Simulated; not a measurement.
# TeHo, PBE: a self-consistent calculation at fixed positions

Program: an electronic-structure code (development build), plane waves with its own PAW datasets. The cell is a known structure type with other elements put in, at an estimated volume. It was generated, and needn't be a real material.

## Input

Lengths are in Å, energies in eV and positions fractional. Keys for the starting density, mixing and convergence are left out.

```yaml
crystal:
  lattice:
    - [0.0, 3.207189, 3.207189]
    - [3.207189, 0.0, 3.207189]
    - [3.207189, 3.207189, 0.0]
  atoms:
    - { symbol: Te, position: [0.5, 0.5, 0.5] }
    - { symbol: Ho, position: [0.0, 0.0, 0.0] }
kpoints:
  mp_grid: { grid: [5, 5, 5], shift: [0.0, 0.0, 0.0] }
magnetization:
  spin_polarized: false
scf:
  occupations: { method: fermi_dirac, width: 0.0621 }
  lower_state_search: "off"
hamiltonian:
  pseudopotentials: { kind: paw }
  xc: pbe
basis:
  ecutwfc: 420
```

## Result

- Free energy: -18299.9283 eV per cell, -9149.9641 eV per atom (its zero depends on the PAW datasets)
- Energy extrapolated to zero smearing: -18299.7186 eV per cell
- Valence electrons: 37
- k-points at the start of the run: 10
- Spin: not polarised

Electrons near each atom are the smooth valence density's integral over a sphere (radii in Å: Te 1.40, Ho 1.40). The spheres may overlap, only waves up to 11 Å⁻¹ are summed, and the values aren't ionic charges.

| Atom | Electrons |
|---|---|
| Te 1 | 14.24 |
| Ho 2 | 18.89 |

Long-wave Fourier components of the smooth valence density, as its integral over the cell times exp(-iG·r), in electrons:

| h k l | d, Å | Re | Im |
|---|---|---|---|
| 0 0 1 | 3.703 | 4.27 | 0.00 |
| 0 1 0 | 3.703 | 4.27 | 0.00 |
| 1 0 0 | 3.703 | 4.27 | 0.00 |
| 1 1 1 | 3.703 | 4.27 | 0.00 |
| 0 1 1 | 3.207 | 24.2 | 0.00 |
| 1 0 1 | 3.207 | 24.2 | 0.00 |
| 1 1 0 | 3.207 | 24.2 | 0.00 |
| 0 1 -1 | 2.268 | 17.9 | 0.00 |
| 1 0 -1 | 2.268 | 17.9 | 0.00 |
| 1 1 2 | 2.268 | 17.9 | 0.00 |
| 1 -1 0 | 2.268 | 17.9 | 0.00 |
| 1 2 1 | 2.268 | 17.9 | 0.00 |
| 2 1 1 | 2.268 | 17.9 | 0.00 |
| 0 1 2 | 1.934 | 3.48 | 0.00 |

This state isn't known to be the ground state.
